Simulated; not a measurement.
# BaMg2Si2, a composed functional: a self-consistent calculation at fixed positions

Program: an electronic-structure code (development build), plane waves with its own PAW datasets. The cell matches entry 7222654 of the Crystallography Open Database, at 1.022 times its volume per atom.

## Input

Lengths are in Å, energies in eV and positions fractional. Keys for the starting density, mixing and convergence are left out.

```yaml
crystal:
  lattice:
    - [0.0, 4.684505, 0.0]
    - [4.684505, 0.0, 0.0]
    - [2.342252, 2.342252, -5.586146]
  atoms:
    - { symbol: Ba, position: [0.0, 0.0, 0.0] }
    - { symbol: Mg, position: [0.75, 0.25, 0.5] }
    - { symbol: Mg, position: [0.25, 0.75, 0.5] }
    - { symbol: Si, position: [0.388, 0.388, 0.224] }
    - { symbol: Si, position: [0.612, 0.612, 0.776] }
kpoints:
  mp_grid: { grid: [3, 3, 2], shift: [0, 0, 0] }
magnetization:
  spin_polarized: false
scf:
  occupations: { method: fermi_dirac, width: 0.0198 }
hamiltonian:
  pseudopotentials: { kind: paw }
  xc: { preset: r2scan0, exx: 0.394 }
basis:
  ecutwfc: 500
```

## Result

The hybrid ran on the mesh above. Its free energy and density were then corrected to a 4×4×3 mesh, by adding the change that an r2SCAN run showed between the two meshes.

- Free energy: -11096.5750 eV per cell, -2219.3150 eV per atom (its zero depends on the PAW datasets)
- Valence electrons: 38
- k-points at the start of the run: 8
- Spin: not polarised

Electrons near each atom are the smooth valence density's integral over a sphere (radii in Å: Ba 1.40, Mg 1.40, Si 1.40). The spheres may overlap, only waves up to 11 Å⁻¹ are summed, and the values aren't ionic charges.

| Atom | Electrons |
|---|---|
| Ba 1 | 7.36 |
| Mg 2 | 8.93 |
| Mg 3 | 8.93 |
| Si 4 | 3.24 |
| Si 5 | 3.24 |

Long-wave Fourier components of the smooth valence density, as its integral over the cell times exp(-iG·r), in electrons:

| h k l | d, Å | Re | Im |
|---|---|---|---|
| 0 0 1 | 5.586 | -9.63 | 0.00 |
| 0 1 0 | 4.320 | 2.14 | 0.00 |
| 0 1 1 | 4.320 | 2.13 | 0.00 |
| 1 0 0 | 4.320 | 2.14 | 0.00 |
| 1 0 1 | 4.320 | 2.13 | 0.00 |
| 1 1 1 | 3.312 | -8.12 | 0.00 |
| 1 -1 0 | 3.312 | -8.04 | 0.00 |
| 0 1 2 | 2.915 | 4.44 | 0.00 |
| 0 1 -1 | 2.915 | 4.44 | 0.00 |
| 1 0 2 | 2.915 | 4.44 | 0.00 |
| 1 0 -1 | 2.915 | 4.44 | 0.00 |
| 1 1 0 | 2.849 | 17.2 | 0.00 |
| 1 1 2 | 2.849 | 17.2 | 0.00 |
| 1 -1 1 | 2.849 | 17.2 | 0.00 |

This state isn't known to be the ground state.
